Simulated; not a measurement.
# FeO3Ba, HSE06: a self-consistent calculation at fixed positions

Program: an electronic-structure code (development build), plane waves with its own PAW datasets. The cell is strained, with displaced atoms. It was generated, and needn't be a real material.

## Input

Lengths are in Å, energies in eV and positions fractional. Keys for the starting density, mixing and convergence are left out.

```yaml
crystal:
  lattice:
    - [4.036266, 0.034677, 0.026141]
    - [0.034677, 4.166466, 0.130473]
    - [0.026141, 0.130473, 4.094809]
  atoms:
    - { symbol: Fe, position: [0.472427, 0.499511, 0.492308], spin: 4.0 }
    - { symbol: O, position: [0.491067, 0.534295, 0.008261] }
    - { symbol: O, position: [0.004647, 0.513629, 0.516902] }
    - { symbol: O, position: [0.504815, 0.989388, 0.503124] }
    - { symbol: Ba, position: [0.006504, 0.003418, 0.989366] }
kpoints:
  mp_grid: { grid: [3, 3, 3], shift: [0, 0, 0] }
magnetization:
  spin_polarized: true
scf:
  occupations: { method: gaussian, width: 0.033 }
hamiltonian:
  pseudopotentials: { kind: paw }
  xc: hse06
basis:
  ecutwfc: 420
```

## Result

The hybrid ran on the mesh above. Its free energy and density were then corrected to a 5×4×5 mesh, by adding the change that a PBE run showed between the two meshes.

- Free energy: -12136.6873 eV per cell, -2427.3375 eV per atom (its zero depends on the PAW datasets)
- Valence electrons: 44
- k-points at the start of the run: 14
- Spin: collinear
- Total spin moment of the cell: about 4.0 μB

Electrons near each atom are the smooth valence density's integral over a sphere (radii in Å: Fe 1.40, O 0.95, Ba 1.40). The spheres may overlap, only waves up to 11 Å⁻¹ are summed, and the values aren't ionic charges. The spin moments are the program's own, from other spheres that don't overlap.

| Atom | Electrons | Spin moment, μB |
|---|---|---|
| Fe 1 | 15.59 | 3.62 |
| O 2 | 5.62 | -0.01 |
| O 3 | 5.64 | 0.04 |
| O 4 | 5.60 | -0.03 |
| Ba 5 | 7.38 | 0.00 |

Long-wave Fourier components of the smooth valence density, as its integral over the cell times exp(-iG·r), in electrons:

| h k l | d, Å | Re | Im |
|---|---|---|---|
| 0 1 0 | 4.160 | -12.4 | 1.78 |
| 0 0 1 | 4.088 | -12.5 | 0.11 |
| 1 0 0 | 4.036 | -12.4 | -2.71 |
| 0 1 1 | 3.012 | 10.1 | 0.86 |
| 1 1 0 | 2.920 | 9.51 | 1.38 |
| 1 0 1 | 2.890 | 9.38 | 2.87 |
| 1 -1 0 | 2.873 | 9.26 | 3.16 |
| 1 0 -1 | 2.855 | 9.42 | 0.16 |
| 0 1 -1 | 2.828 | 9.43 | -0.35 |
| 1 1 1 | 2.438 | 3.88 | -3.78 |
| 1 -1 -1 | 2.390 | 3.41 | 0.16 |
| 1 1 -1 | 2.319 | 3.30 | -1.66 |
| 1 -1 1 | 2.313 | 3.33 | -1.80 |
| 0 2 0 | 2.080 | 18.9 | -1.41 |

This state isn't known to be the ground state. A hybrid can settle in a wrong state on a partly filled d or f shell, so these values are doubtful.
